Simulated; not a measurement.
# O6W2, PBE with spin-orbit coupling: a self-consistent calculation at fixed positions

Program: an electronic-structure code (development build), plane waves with its own PAW datasets. The cell is strained, with displaced atoms. It was generated, and needn't be a real material.

## Input

Lengths are in Å, energies in eV and positions fractional. Keys for the starting density, mixing and convergence are left out.

```yaml
crystal:
  lattice:
    - [5.70287393, -0.02306732, 0.03124824]
    - [-0.02306732, 5.54904505, 0.06994312]
    - [0.02105517, 0.04712792, 3.8468785]
  atoms:
    - { symbol: O, position: [0.25018521, 0.24996797, 0.4738946] }
    - { symbol: O, position: [0.77230762, 0.75755097, 0.51561983] }
    - { symbol: W, position: [0.26136107, 0.25131918, 0.9439074] }
    - { symbol: W, position: [0.75560281, 0.73667137, 0.05832199] }
    - { symbol: O, position: [0.02128171, 0.00246884, 0.98835287] }
    - { symbol: O, position: [0.50360093, 0.99530703, 0.00655979] }
    - { symbol: O, position: [0.50403384, 0.50786269, 0.98643987] }
    - { symbol: O, position: [0.02728642, 0.47862291, 0.9817902] }
kpoints:
  mp_grid: { grid: [3, 3, 5], shift: [0.0, 0.0, 0.5] }
magnetization:
  noncollinear: true
  spin_orbit: true
scf:
  occupations: { method: methfessel_paxton, width: 0.0142 }
hamiltonian:
  pseudopotentials: { kind: paw_fr }
  xc: pbe
basis:
  ecutwfc: 420
```

## Result

- Free energy: -24224.5487 eV per cell, -3028.0686 eV per atom (its zero depends on the PAW datasets)
- Energy extrapolated to zero smearing: -24224.5487 eV per cell
- Valence electrons: 64
- k-points at the start of the run: 23
- Spin: spinor wavefunctions, with every site's spin moment under 0.01 μB

Electrons near each atom are the smooth valence density's integral over a sphere (radii in Å: O 0.95, W 1.40). The spheres may overlap, only waves up to 11 Å⁻¹ are summed, and the values aren't ionic charges.

| Atom | Electrons |
|---|---|
| O 1 | 5.79 |
| O 2 | 5.79 |
| W 3 | 13.30 |
| W 4 | 12.84 |
| O 5 | 5.66 |
| O 6 | 5.65 |
| O 7 | 5.71 |
| O 8 | 5.71 |

Long-wave Fourier components of the smooth valence density, as its integral over the cell times exp(-iG·r), in electrons:

| h k l | d, Å | Re | Im |
|---|---|---|---|
| 1 0 0 | 5.702 | 0.27 | -1.55 |
| 0 1 0 | 5.548 | -0.61 | -0.50 |
| 1 -1 0 | 3.993 | 28.4 | -0.73 |
| 1 1 0 | 3.960 | -28.1 | 0.21 |
| 0 0 1 | 3.846 | 26.6 | 0.72 |
| 1 0 1 | 3.205 | 3.28 | -0.72 |
| 0 1 1 | 3.198 | 3.44 | -0.96 |
| 1 0 -1 | 3.172 | -5.26 | -1.61 |
| 0 1 -1 | 3.124 | -4.88 | 0.15 |
| 2 0 0 | 2.851 | -4.85 | -0.49 |
| 1 1 1 | 2.795 | -4.11 | -0.71 |
| 1 -1 -1 | 2.784 | 4.06 | 0.42 |
| 0 2 0 | 2.774 | -4.54 | 0.25 |
| 1 -1 1 | 2.756 | 3.56 | 0.43 |

This state isn't known to be the ground state.
